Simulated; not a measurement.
# HoCu2Pt2, PBE: a self-consistent calculation at fixed positions

Program: an electronic-structure code (development build), plane waves with its own PAW datasets. The cell is a known structure type with other elements put in, then strained and with its atoms displaced. It was generated, and needn't be a real material.

## Input

Lengths are in Å, energies in eV and positions fractional. Keys for the starting density, mixing and convergence are left out.

```yaml
crystal:
  lattice:
    - [-0.055173, 4.10995, 0.117411]
    - [4.122789, -0.055173, -0.017639]
    - [2.054714, 1.888227, -4.829468]
  atoms:
    - { symbol: Ho, position: [0.984961, 0.00033, 0.000148] }
    - { symbol: Cu, position: [0.368552, 0.347266, 0.240598] }
    - { symbol: Cu, position: [0.620056, 0.608803, 0.756963] }
    - { symbol: Pt, position: [0.745892, 0.232962, 0.513665] }
    - { symbol: Pt, position: [0.234581, 0.733681, 0.488707] }
kpoints:
  mp_grid: { grid: [5, 5, 4], shift: [0.5, 0.5, 0.5] }
magnetization:
  spin_polarized: false
scf:
  occupations: { method: fermi_dirac }
  lower_state_search: "off"
hamiltonian:
  pseudopotentials: { kind: paw }
  xc: pbe
basis:
  ecutwfc: 420
```

## Result

- Free energy: -49614.9821 eV per cell, -9922.9964 eV per atom (its zero depends on the PAW datasets)
- Energy extrapolated to zero smearing: -49614.5914 eV per cell
- Valence electrons: 95
- k-points at the start of the run: 50
- Spin: not polarised

Electrons near each atom are the smooth valence density's integral over a sphere (radii in Å: Ho 1.40, Cu 1.40, Pt 1.40). The spheres may overlap, only waves up to 11 Å⁻¹ are summed, and the values aren't ionic charges.

| Atom | Electrons |
|---|---|
| Ho 1 | 18.93 |
| Cu 2 | 19.10 |
| Cu 3 | 19.13 |
| Pt 4 | 17.17 |
| Pt 5 | 17.17 |

Long-wave Fourier components of the smooth valence density, as its integral over the cell times exp(-iG·r), in electrons:

| h k l | d, Å | Re | Im |
|---|---|---|---|
| 0 0 1 | 4.873 | -10.3 | 0.22 |
| 1 0 0 | 3.862 | -6.00 | 0.73 |
| 0 1 1 | 3.806 | -6.64 | -3.41 |
| 0 1 0 | 3.786 | -5.88 | -3.02 |
| 1 0 1 | 3.708 | -11.2 | 0.26 |
| 1 -1 0 | 2.947 | 20.8 | -0.73 |
| 1 1 1 | 2.870 | 20.6 | 3.06 |
| 1 0 -1 | 2.621 | 31.3 | 1.74 |
| 1 -1 -1 | 2.575 | 32.7 | 0.27 |
| 0 1 2 | 2.561 | 25.1 | 2.16 |
| 0 1 -1 | 2.542 | 28.9 | 2.23 |
| 1 1 0 | 2.512 | 28.4 | 3.87 |
| 1 0 2 | 2.480 | 31.5 | 2.08 |
| 1 -1 1 | 2.472 | 29.5 | 0.18 |

This state isn't known to be the ground state.
